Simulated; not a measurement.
# Cu2Sb2, PBE +U: a self-consistent calculation at fixed positions

Program: an electronic-structure code (development build), plane waves with its own PAW datasets. The cell is a known structure type with other elements put in, at an estimated volume. It was generated, and needn't be a real material.

## Input

Lengths are in Å, energies in eV and positions fractional. Keys for the starting density, mixing and convergence are left out.

```yaml
crystal:
  lattice:
    - [5.39041481, 2.6952074, 2.6952074]
    - [2.6952074, 5.39041481, 2.6952074]
    - [2.6952074, 2.6952074, 5.39041481]
  atoms:
    - { symbol: Cu, position: [0.0, 0.0, 0.0], spin: 1.0 }
    - { symbol: Cu, position: [0.5, 0.5, 0.5], spin: 1.0 }
    - { symbol: Sb, position: [0.25, 0.25, 0.25] }
    - { symbol: Sb, position: [0.75, 0.75, 0.75] }
kpoints:
  mp_grid: { grid: [6, 6, 6], shift: [0.5, 0.5, 0.5] }
magnetization:
  spin_polarized: true
scf:
  occupations: { method: gaussian, width: 0.0151 }
hamiltonian:
  pseudopotentials: { kind: paw }
  xc: pbe
  hubbard:
    sites: [{ species: Cu, l: d, u_eff: 4.79 }]
    projectors: all-electron-ortho-atomic
basis:
  ecutwfc: 420
```

## Result

- Free energy: -26217.5808 eV per cell, -6554.3952 eV per atom (its zero depends on the PAW datasets)
- Energy extrapolated to zero smearing: -26217.5803 eV per cell
- Valence electrons: 68
- k-points at the start of the run: 28
- Spin: collinear, with every site's spin moment under 0.01 μB

Electrons near each atom are the smooth valence density's integral over a sphere (radii in Å: Cu 1.40, Sb 1.40). The spheres may overlap, only waves up to 11 Å⁻¹ are summed, and the values aren't ionic charges.

| Atom | Electrons |
|---|---|
| Cu 1 | 18.68 |
| Cu 2 | 18.68 |
| Sb 3 | 13.15 |
| Sb 4 | 13.15 |

Long-wave Fourier components of the smooth valence density, as its integral over the cell times exp(-iG·r), in electrons:

| h k l | d, Å | Re | Im |
|---|---|---|---|
| 0 1 1 | 3.112 | 11.5 | 0.00 |
| 1 0 1 | 3.112 | 11.5 | 0.00 |
| 1 1 0 | 3.112 | 11.5 | 0.00 |
| 2 2 2 | 3.112 | 11.5 | 0.00 |
| 1 2 1 | 2.695 | 43.7 | 0.00 |
| 1 1 2 | 2.695 | 43.7 | 0.00 |
| 2 1 1 | 2.695 | 43.7 | 0.00 |
| 0 1 -1 | 1.906 | 32.9 | 0.00 |
| 1 0 -1 | 1.906 | 32.9 | 0.00 |
| 1 -1 0 | 1.906 | 32.9 | 0.00 |
| 2 3 3 | 1.906 | 32.9 | 0.00 |
| 3 3 2 | 1.906 | 32.9 | 0.00 |
| 3 2 3 | 1.906 | 32.9 | 0.00 |
| 0 0 2 | 1.625 | 9.95 | 0.00 |

This state isn't known to be the ground state.
